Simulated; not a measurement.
# Cs2Fe4S6, a composed functional +U: a self-consistent calculation at fixed positions

Program: an electronic-structure code (development build), plane waves with its own PAW datasets. The cell is strained, with displaced atoms. It was generated, and needn't be a real material.

## Input

Lengths are in Å, energies in eV and positions fractional. Keys for the starting density, mixing and convergence are left out.

```yaml
crystal:
  lattice:
    - [4.977769, 5.878685, 0.027433]
    - [4.89871, -5.81371, 0.289501]
    - [-0.182517, 0.124036, -5.678354]
  atoms:
    - { symbol: Cs, position: [0.697051, 0.323432, 0.749758] }
    - { symbol: Cs, position: [0.349362, 0.658586, 0.277697] }
    - { symbol: Fe, position: [0.870605, 0.837994, 0.971441] }
    - { symbol: Fe, position: [0.130485, 0.104547, 0.482744] }
    - { symbol: Fe, position: [0.159531, 0.169455, 0.042926] }
    - { symbol: Fe, position: [0.874071, 0.854597, 0.51453] }
    - { symbol: S, position: [0.130881, 0.904644, 0.747002] }
    - { symbol: S, position: [0.851488, 0.101025, 0.290592] }
    - { symbol: S, position: [0.604499, 0.844385, 0.737179] }
    - { symbol: S, position: [0.353928, 0.172102, 0.242619] }
    - { symbol: S, position: [0.861051, 0.611289, 0.195311] }
    - { symbol: S, position: [0.149652, 0.369764, 0.767783] }
kpoints:
  mp_grid: { grid: [3, 3, 3], shift: [0.5, 0.0, 0.5] }
magnetization:
  spin_polarized: false
scf:
  occupations: { method: fermi_dirac }
hamiltonian:
  pseudopotentials: { kind: paw }
  xc: { exchange: { b88: 0.38, pbe: 0.62 }, correlation: lyp }
  hubbard:
    projectors: all-electron-ortho-atomic
    sites: [{ species: Fe, l: d, u_eff: 5.31 }]
basis:
  ecutwfc: 420
```

## Result

- Free energy: -34699.3155 eV per cell, -2891.6096 eV per atom (its zero depends on the PAW datasets)
- Energy extrapolated to zero smearing: -34699.2186 eV per cell
- Valence electrons: 118
- k-points at the start of the run: 14
- Spin: not polarised

Electrons near each atom are the smooth valence density's integral over a sphere (radii in Å: Cs 1.40, Fe 1.40, S 1.32). The spheres may overlap, only waves up to 11 Å⁻¹ are summed, and the values aren't ionic charges.

| Atom | Electrons |
|---|---|
| Cs 1 | 6.69 |
| Cs 2 | 6.68 |
| Fe 3 | 15.49 |
| Fe 4 | 15.79 |
| Fe 5 | 16.09 |
| Fe 6 | 15.54 |
| S 7 | 5.46 |
| S 8 | 5.28 |
| S 9 | 5.22 |
| S 10 | 5.80 |
| S 11 | 5.30 |
| S 12 | 5.23 |

Eigenvalues of the Hubbard occupation matrices (for one spin):

- Fe 3 3d: 0.16 0.24 0.95 0.97 0.99
- Fe 4 3d: 0.24 0.25 0.91 0.98 0.98
- Fe 5 3d: 0.22 0.40 0.80 0.98 0.98
- Fe 6 3d: 0.17 0.27 0.93 0.97 0.98

Long-wave Fourier components of the smooth valence density, as its integral over the cell times exp(-iG·r), in electrons:

| h k l | d, Å | Re | Im |
|---|---|---|---|
| 1 0 0 | 7.593 | 38.3 | -1.80 |
| 0 1 0 | 7.478 | 35.2 | 1.06 |
| 1 -1 0 | 5.841 | 54.0 | -4.10 |
| 0 0 1 | 5.665 | -0.99 | -0.93 |
| 1 1 0 | 4.930 | -8.40 | -0.59 |
| 0 1 -1 | 4.695 | -3.41 | -2.98 |
| 1 0 -1 | 4.586 | 7.83 | -1.15 |
| 1 0 1 | 4.497 | -10.3 | -0.43 |
| 0 1 1 | 4.356 | -11.8 | -2.14 |
| 1 -1 1 | 4.161 | 0.88 | -4.49 |
| 1 -1 -1 | 3.978 | -1.12 | 1.83 |
| 1 1 -1 | 3.844 | -7.15 | 0.16 |
| 2 0 0 | 3.797 | -15.1 | 2.42 |
| 0 2 0 | 3.739 | -17.3 | 0.25 |

A later search on this cell and these settings reached a state 3.2 meV per atom lower, so the state above isn't the ground state.
